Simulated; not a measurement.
# ScF3O3PrCr, PBE: a self-consistent calculation at fixed positions

Program: an electronic-structure code (development build), plane waves with its own PAW datasets. The cell is a stack of two films. It was generated, and needn't be a real material.

## Input

Lengths are in Å, energies in eV and positions fractional. Keys for the starting density, mixing and convergence are left out.

```yaml
crystal:
  lattice:
    - [4.077354, -0.018032, -0.021031]
    - [-0.018032, 3.971776, 0.015869]
    - [-0.046543, 0.035119, 8.842]
  atoms:
    - { symbol: Sc, position: [0.149531, 0.757408, 0.345864] }
    - { symbol: F, position: [0.197612, 0.285635, 0.327656] }
    - { symbol: F, position: [0.169575, 0.782846, 0.111596] }
    - { symbol: F, position: [0.660826, 0.735978, 0.347753] }
    - { symbol: O, position: [0.899479, 0.580866, 0.646079] }
    - { symbol: O, position: [0.355604, 0.551306, 0.861949] }
    - { symbol: O, position: [0.899137, 0.079841, 0.854912] }
    - { symbol: Pr, position: [0.364952, 0.028022, 0.6544] }
    - { symbol: Cr, position: [0.904172, 0.568497, 0.875373] }
kpoints:
  mp_grid: { grid: [5, 5, 2], shift: [0.0, 0.0, 0.5] }
magnetization:
  spin_polarized: false
scf:
  occupations: { method: fermi_dirac }
  lower_state_search: "off"
hamiltonian:
  pseudopotentials: { kind: paw }
  xc: pbe
basis:
  ecutwfc: 420
```

## Result

- Free energy: -16581.7387 eV per cell, -1842.4154 eV per atom (its zero depends on the PAW datasets)
- Energy extrapolated to zero smearing: -16581.4176 eV per cell
- Valence electrons: 77
- k-points at the start of the run: 25
- Spin: not polarised

Electrons near each atom are the smooth valence density's integral over a sphere (radii in Å: Sc 1.40, F 0.96, O 0.95, Pr 1.40, Cr 1.40). The spheres may overlap, only waves up to 11 Å⁻¹ are summed, and the values aren't ionic charges.

| Atom | Electrons |
|---|---|
| Sc 1 | 10.07 |
| F 2 | 6.76 |
| F 3 | 6.65 |
| F 4 | 6.74 |
| O 5 | 5.54 |
| O 6 | 5.58 |
| O 7 | 5.59 |
| Pr 8 | 10.32 |
| Cr 9 | 13.70 |

Long-wave Fourier components of the smooth valence density, as its integral over the cell times exp(-iG·r), in electrons:

| h k l | d, Å | Re | Im |
|---|---|---|---|
| 0 0 1 | 8.841 | -0.79 | 8.19 |
| 0 0 2 | 4.421 | -14.1 | 20.8 |
| 1 0 0 | 4.077 | 15.2 | -10.0 |
| 0 1 0 | 3.972 | -7.29 | 18.6 |
| 1 0 -1 | 3.717 | 17.9 | 1.93 |
| 1 0 1 | 3.688 | -3.11 | 5.32 |
| 0 1 1 | 3.634 | -0.32 | -2.53 |
| 0 1 -1 | 3.612 | -12.6 | 5.36 |
| 1 0 -2 | 3.013 | 4.85 | -4.88 |
| 1 0 2 | 2.982 | -6.80 | 10.9 |
| 0 1 2 | 2.966 | -3.36 | -12.5 |
| 0 0 3 | 2.947 | 9.02 | 6.38 |
| 0 1 -2 | 2.943 | 2.91 | 12.2 |
| 1 -1 0 | 2.858 | -5.31 | -10.1 |

This state isn't known to be the ground state.
